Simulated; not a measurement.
# C2BBr7, r2SCAN: a self-consistent calculation at fixed positions

Program: an electronic-structure code (development build), plane waves with its own PAW datasets. The system is an isolated atom, molecule or cluster in a periodic box.

## Input

Lengths are in Å, energies in eV and positions fractional. Keys for the starting density, mixing and convergence are left out.

```yaml
crystal:
  lattice:
    - [15.851915, 0.0, 0.0]
    - [0.0, 16.496664, 0.0]
    - [0.0, 0.0, 15.882826]
  atoms:
    - { symbol: C, position: [0.535311783, 0.487167152, 0.535760586] }
    - { symbol: C, position: [0.466057764, 0.424184705, 0.527221368] }
    - { symbol: B, position: [0.531609749, 0.555968272, 0.46397987] }
    - { symbol: Br, position: [0.530151853, 0.53958095, 0.646851696] }
    - { symbol: Br, position: [0.646163051, 0.435121293, 0.530285968] }
    - { symbol: Br, position: [0.474829233, 0.34000772, 0.615748119] }
    - { symbol: Br, position: [0.47273739, 0.366289263, 0.419053885] }
    - { symbol: Br, position: [0.353836949, 0.470540014, 0.535801287] }
    - { symbol: Br, position: [0.594855306, 0.544843619, 0.353148304] }
    - { symbol: Br, position: [0.464170785, 0.65999228, 0.482673974] }
kpoints:
  mp_grid: { grid: [1, 1, 1], shift: [0.0, 0.0, 0.0] }
magnetization:
  spin_polarized: false
scf:
  occupations: { method: gaussian, width: 0.1167 }
  lower_state_search: "off"
hamiltonian:
  pseudopotentials: { kind: paw }
  xc: r2scan
basis:
  ecutwfc: 500
```

## Result

- Free energy: -20209.0978 eV per cell, -2020.9098 eV per atom (its zero depends on the PAW datasets)
- Energy extrapolated to zero smearing: -20209.0978 eV per cell
- Valence electrons: 60
- k-points at the start of the run: 1
- Spin: not polarised

Electrons near each atom are the smooth valence density's integral over a sphere (radii in Å: C 1.06, B 1.15, Br 1.40). The spheres may overlap, only waves up to 11 Å⁻¹ are summed, and the values aren't ionic charges.

| Atom | Electrons |
|---|---|
| C 1 | 4.19 |
| C 2 | 4.02 |
| B 3 | 2.85 |
| Br 4 | 6.16 |
| Br 5 | 6.17 |
| Br 6 | 6.15 |
| Br 7 | 6.16 |
| Br 8 | 6.18 |
| Br 9 | 6.10 |
| Br 10 | 6.10 |

Long-wave Fourier components of the smooth valence density, as its integral over the cell times exp(-iG·r), in electrons:

| h k l | d, Å | Re | Im |
|---|---|---|---|
| 0 1 0 | 16.497 | -47.9 | -6.54 |
| 0 0 1 | 15.883 | -49.6 | 4.14 |
| 1 0 0 | 15.852 | -50.9 | 1.95 |
| 0 1 1 | 11.442 | 42.9 | 2.36 |
| 0 1 -1 | 11.442 | 36.0 | 8.95 |
| 1 1 0 | 11.430 | 38.7 | 2.21 |
| 1 -1 0 | 11.430 | 41.1 | -8.11 |
| 1 0 1 | 11.220 | 43.9 | -4.13 |
| 1 0 -1 | 11.220 | 39.6 | 3.37 |
| 1 1 1 | 9.277 | -36.9 | 0.42 |
| 1 1 -1 | 9.277 | -27.3 | -6.34 |
| 1 -1 1 | 9.277 | -32.0 | 8.11 |
| 1 -1 -1 | 9.277 | -33.7 | 3.03 |
| 0 2 0 | 8.248 | 22.4 | 8.51 |

This state isn't known to be the ground state.
